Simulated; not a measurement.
# TbRhO6K2, PBE: a self-consistent calculation at fixed positions

Program: an electronic-structure code (development build), plane waves with its own PAW datasets. The cell is a known structure type with other elements put in, then strained and with its atoms displaced. It was generated, and needn't be a real material.

## Input

Lengths are in Å, energies in eV and positions fractional. Keys for the starting density, mixing and convergence are left out.

```yaml
crystal:
  lattice:
    - [0.012426, 4.259547, 4.242647]
    - [4.173721, -0.001817, 4.25689]
    - [4.190241, 4.29031, -0.018337]
  atoms:
    - { symbol: Tb, position: [0.521474, 0.487221, 0.48601] }
    - { symbol: Rh, position: [0.995833, 0.008217, 0.973491] }
    - { symbol: O, position: [0.786388, 0.211411, 0.22654] }
    - { symbol: O, position: [0.266129, 0.794165, 0.181258] }
    - { symbol: O, position: [0.231847, 0.752603, 0.773427] }
    - { symbol: O, position: [0.739205, 0.220724, 0.767781] }
    - { symbol: O, position: [0.192134, 0.288418, 0.744766] }
    - { symbol: O, position: [0.738026, 0.770875, 0.231156] }
    - { symbol: K, position: [0.1992, 0.295899, 0.27186] }
    - { symbol: K, position: [0.754689, 0.774066, 0.697423] }
kpoints:
  mp_grid: { grid: [4, 4, 4], shift: [0.0, 0.0, 0.0] }
magnetization:
  spin_polarized: false
scf:
  occupations: { method: fermi_dirac }
  lower_state_search: "off"
hamiltonian:
  pseudopotentials: { kind: paw }
  xc: pbe
basis:
  ecutwfc: 420
```

## Result

- Free energy: -22821.3599 eV per cell, -2282.1360 eV per atom (its zero depends on the PAW datasets)
- Energy extrapolated to zero smearing: -22820.9517 eV per cell
- Valence electrons: 90
- k-points at the start of the run: 36
- Spin: not polarised

Electrons near each atom are the smooth valence density's integral over a sphere (radii in Å: Tb 1.40, Rh 1.40, O 0.95, K 1.40). The spheres may overlap, only waves up to 11 Å⁻¹ are summed, and the values aren't ionic charges.

| Atom | Electrons |
|---|---|
| Tb 1 | 17.03 |
| Rh 2 | 16.65 |
| O 3 | 5.58 |
| O 4 | 5.48 |
| O 5 | 5.56 |
| O 6 | 5.58 |
| O 7 | 5.52 |
| O 8 | 5.54 |
| K 9 | 7.86 |
| K 10 | 7.86 |

Long-wave Fourier components of the smooth valence density, as its integral over the cell times exp(-iG·r), in electrons:

| h k l | d, Å | Re | Im |
|---|---|---|---|
| 0 0 1 | 4.917 | 0.20 | 1.12 |
| 0 1 0 | 4.891 | 0.97 | -1.54 |
| 1 1 1 | 4.889 | 1.36 | 1.51 |
| 1 0 0 | 4.870 | 3.52 | 2.99 |
| 1 0 1 | 4.276 | 24.6 | -0.34 |
| 1 1 0 | 4.259 | 24.2 | -0.55 |
| 0 1 1 | 4.176 | 25.3 | 4.24 |
| 0 1 -1 | 3.029 | 23.9 | -0.51 |
| 2 1 1 | 3.006 | 23.5 | -1.35 |
| 1 1 2 | 2.998 | 22.5 | 4.60 |
| 1 0 -1 | 2.983 | 21.7 | -5.81 |
| 1 2 1 | 2.980 | 22.5 | -0.04 |
| 1 -1 0 | 2.977 | 21.5 | 6.41 |
| 1 0 2 | 2.582 | -2.18 | 2.29 |

This state isn't known to be the ground state.
